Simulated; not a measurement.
# Cu2K2O4, PBE: a self-consistent calculation at fixed positions

Program: an electronic-structure code (development build), plane waves with its own PAW datasets. The cell is strained, with displaced atoms. It was generated, and needn't be a real material.

## Input

Lengths are in Å, energies in eV and positions fractional. Keys for the starting density, mixing and convergence are left out.

```yaml
crystal:
  lattice:
    - [4.470015, -0.012004, 0.006986]
    - [2.251057, -6.000137, 0.029738]
    - [-0.00865, 0.024304, -5.510612]
  atoms:
    - { symbol: Cu, position: [0.041874, 0.952628, 0.758949], spin: 1, spin_axis: [0.888, -0.42684, 0.17105] }
    - { symbol: Cu, position: [0.004929, 0.03068, 0.240241], spin: 1, spin_axis: [0.03135, 0.90338, 0.42769] }
    - { symbol: K, position: [0.314407, 0.374747, 0.7327] }
    - { symbol: K, position: [0.682614, 0.590122, 0.265895] }
    - { symbol: O, position: [0.132494, 0.803651, 0.031634] }
    - { symbol: O, position: [0.914795, 0.191394, 0.508224] }
    - { symbol: O, position: [0.908357, 0.205228, 0.00216] }
    - { symbol: O, position: [0.084115, 0.832516, 0.520934] }
kpoints:
  mp_grid: { grid: [4, 3, 3], shift: [0.5, 0.5, 0.5] }
magnetization:
  noncollinear: true
  spin_orbit: false
scf:
  occupations: { method: gaussian, width: 0.1223 }
hamiltonian:
  pseudopotentials: { kind: paw }
  xc: pbe
basis:
  ecutwfc: 420
```

## Result

- Free energy: -18590.6660 eV per cell, -2323.8333 eV per atom (its zero depends on the PAW datasets)
- Energy extrapolated to zero smearing: -18590.6657 eV per cell
- Valence electrons: 80
- k-points at the start of the run: 18
- Spin: spinor wavefunctions, with every site's spin moment under 0.01 μB

Electrons near each atom are the smooth valence density's integral over a sphere (radii in Å: Cu 1.40, K 1.40, O 0.95). The spheres may overlap, only waves up to 11 Å⁻¹ are summed, and the values aren't ionic charges.

| Atom | Electrons |
|---|---|
| Cu 1 | 20.77 |
| Cu 2 | 20.39 |
| K 3 | 7.83 |
| K 4 | 7.84 |
| O 5 | 5.70 |
| O 6 | 5.61 |
| O 7 | 5.68 |
| O 8 | 5.94 |

Long-wave Fourier components of the smooth valence density, as the integral over the cell of the density times exp(-iG·r), in electrons:

| h k l | d, Å | Re | Im |
|---|---|---|---|
| 0 1 0 | 5.994 | 30.6 | -0.01 |
| 0 0 1 | 5.510 | 0.55 | -0.19 |
| 1 1 0 | 4.196 | 46.1 | -5.46 |
| 1 0 0 | 4.181 | 43.6 | -5.73 |
| 0 1 -1 | 4.074 | 0.91 | -0.14 |
| 0 1 1 | 4.039 | 2.17 | 0.91 |
| 1 1 -1 | 3.348 | 16.4 | 0.17 |
| 1 0 1 | 3.331 | 14.2 | -1.46 |
| 1 0 -1 | 3.330 | -11.8 | -0.75 |
| 1 1 1 | 3.329 | -12.1 | -2.00 |
| 0 2 0 | 2.997 | 14.1 | 4.40 |
| 1 2 0 | 2.987 | 30.9 | 1.36 |
| 1 -1 0 | 2.971 | 30.7 | -5.89 |
| 0 0 2 | 2.755 | -20.0 | -3.58 |

This state isn't known to be the ground state.
